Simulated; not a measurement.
# PbTiO3, PBE: a self-consistent calculation at fixed positions

Program: an electronic-structure code (development build), plane waves with its own PAW datasets. The cell matches entry 2107522 of the Crystallography Open Database, at 1.027 times its volume per atom.

## Input

Lengths are in Å, energies in eV and positions fractional. Keys for the starting density, mixing and convergence are left out.

```yaml
crystal:
  lattice:
    - [3.939367, 0.0, 0.0]
    - [0.0, 3.939367, 0.0]
    - [0.0, 0.0, 4.17789]
  atoms:
    - { symbol: Pb, position: [0.0, 0.0, 0.0] }
    - { symbol: Ti, position: [0.5, 0.5, 0.5368] }
    - { symbol: O, position: [0.5, 0.5, 0.11] }
    - { symbol: O, position: [0.5, 0.0, 0.609] }
    - { symbol: O, position: [0.0, 0.5, 0.609] }
kpoints:
  mp_grid: { grid: [5, 5, 4], shift: [0.0, 0.0, 0.5] }
magnetization:
  spin_polarized: false
scf:
  occupations: { method: fermi_dirac }
  lower_state_search: "off"
hamiltonian:
  pseudopotentials: { kind: paw }
  xc: pbe
basis:
  ecutwfc: 420
```

## Result

- Free energy: -16112.4765 eV per cell, -3222.4953 eV per atom (its zero depends on the PAW datasets)
- Energy extrapolated to zero smearing: -16112.4765 eV per cell
- Valence electrons: 44
- k-points at the start of the run: 12
- Spin: not polarised

Electrons near each atom are the smooth valence density's integral over a sphere (radii in Å: Pb 1.40, Ti 1.40, O 0.95). The spheres may overlap, only waves up to 11 Å⁻¹ are summed, and the values aren't ionic charges.

| Atom | Electrons |
|---|---|
| Pb 1 | 11.81 |
| Ti 2 | 11.91 |
| O 3 | 5.68 |
| O 4 | 5.69 |
| O 5 | 5.69 |

Long-wave Fourier components of the smooth valence density, as its integral over the cell times exp(-iG·r), in electrons:

| h k l | d, Å | Re | Im |
|---|---|---|---|
| 0 0 1 | 4.178 | -2.99 | 5.25 |
| 0 1 0 | 3.939 | -4.34 | 0.00 |
| 1 0 0 | 3.939 | -4.34 | 0.00 |
| 0 1 1 | 2.866 | 10.5 | 1.20 |
| 0 1 -1 | 2.866 | 10.5 | -1.20 |
| 1 0 1 | 2.866 | 10.5 | 1.20 |
| 1 0 -1 | 2.866 | 10.5 | -1.20 |
| 1 1 0 | 2.786 | 9.33 | 0.00 |
| 1 -1 0 | 2.786 | 9.33 | 0.00 |
| 1 1 1 | 2.318 | 8.33 | -5.66 |
| 1 1 -1 | 2.318 | 8.33 | 5.66 |
| 1 -1 1 | 2.318 | 8.33 | -5.66 |
| 1 -1 -1 | 2.318 | 8.33 | 5.66 |
| 0 0 2 | 2.089 | 11.0 | -11.7 |

This state isn't known to be the ground state.
